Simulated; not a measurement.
# GdGa2, a composed functional: a self-consistent calculation at fixed positions

Program: an electronic-structure code (development build), plane waves with its own PAW datasets. The cell matches entry 1522685 of the Crystallography Open Database, at 1.004 times its volume per atom.

## Input

Lengths are in Å, energies in eV and positions fractional. Keys for the starting density, mixing and convergence are left out.

```yaml
crystal:
  lattice:
    - [4.228533, 0.0, 0.0]
    - [-2.114267, 3.662022, 0.0]
    - [0.0, 0.0, 4.14242]
  atoms:
    - { symbol: Gd, position: [0.0, 0.0, 0.0], spin: 7.0 }
    - { symbol: Ga, position: [0.3333, 0.6667, 0.5], spin: 0.0 }
    - { symbol: Ga, position: [0.6666, 0.3333, 0.5], spin: 0.0 }
kpoints:
  mp_grid: { grid: [3, 3, 3], shift: [0, 0, 0] }
magnetization:
  spin_polarized: true
scf:
  occupations: { method: gaussian, width: 0.0232 }
hamiltonian:
  pseudopotentials: { kind: paw }
  xc: { preset: r2scan0, exx: 0.072 }
basis:
  ecutwfc: 500
```

## Result

The hybrid ran on the mesh above. Its free energy and density were then corrected to a 5×5×4 mesh, by adding the change that an r2SCAN run showed between the two meshes.

- Free energy: -16927.7322 eV per cell, -5642.5774 eV per atom (its zero depends on the PAW datasets)
- Valence electrons: 44
- k-points at the start of the run: 8
- Spin: collinear
- Total spin moment of the cell: about 7.1 μB

Electrons near each atom are the smooth valence density's integral over a sphere (radii in Å: Gd 1.40, Ga 1.40). The spheres may overlap, only waves up to 11 Å⁻¹ are summed, and the values aren't ionic charges. The spin moments are the program's own, from other spheres that don't overlap.

| Atom | Electrons | Spin moment, μB |
|---|---|---|
| Gd 1 | 15.63 | 7.34 |
| Ga 2 | 12.34 | 0.00 |
| Ga 3 | 12.34 | 0.00 |

Long-wave Fourier components of the smooth valence density, as its integral over the cell times exp(-iG·r), in electrons:

| h k l | d, Å | Re | Im |
|---|---|---|---|
| 0 0 1 | 4.142 | -8.11 | 0.00 |
| 0 1 0 | 3.662 | 1.91 | 0.00 |
| 1 -1 0 | 3.662 | 1.91 | 0.00 |
| 1 0 0 | 3.662 | 1.91 | 0.00 |
| 0 1 1 | 2.744 | 18.2 | 0.00 |
| 0 1 -1 | 2.744 | 18.2 | 0.00 |
| 1 0 1 | 2.744 | 18.2 | 0.00 |
| 1 0 -1 | 2.744 | 18.2 | 0.00 |
| 1 -1 1 | 2.744 | 18.2 | 0.00 |
| 1 -1 -1 | 2.744 | 18.2 | 0.00 |
| 1 1 0 | 2.114 | 21.4 | 0.00 |
| 1 -2 0 | 2.114 | 21.4 | 0.00 |
| 2 -1 0 | 2.114 | 21.4 | 0.01 |
| 0 0 2 | 2.071 | 21.0 | 0.00 |

This state isn't known to be the ground state.
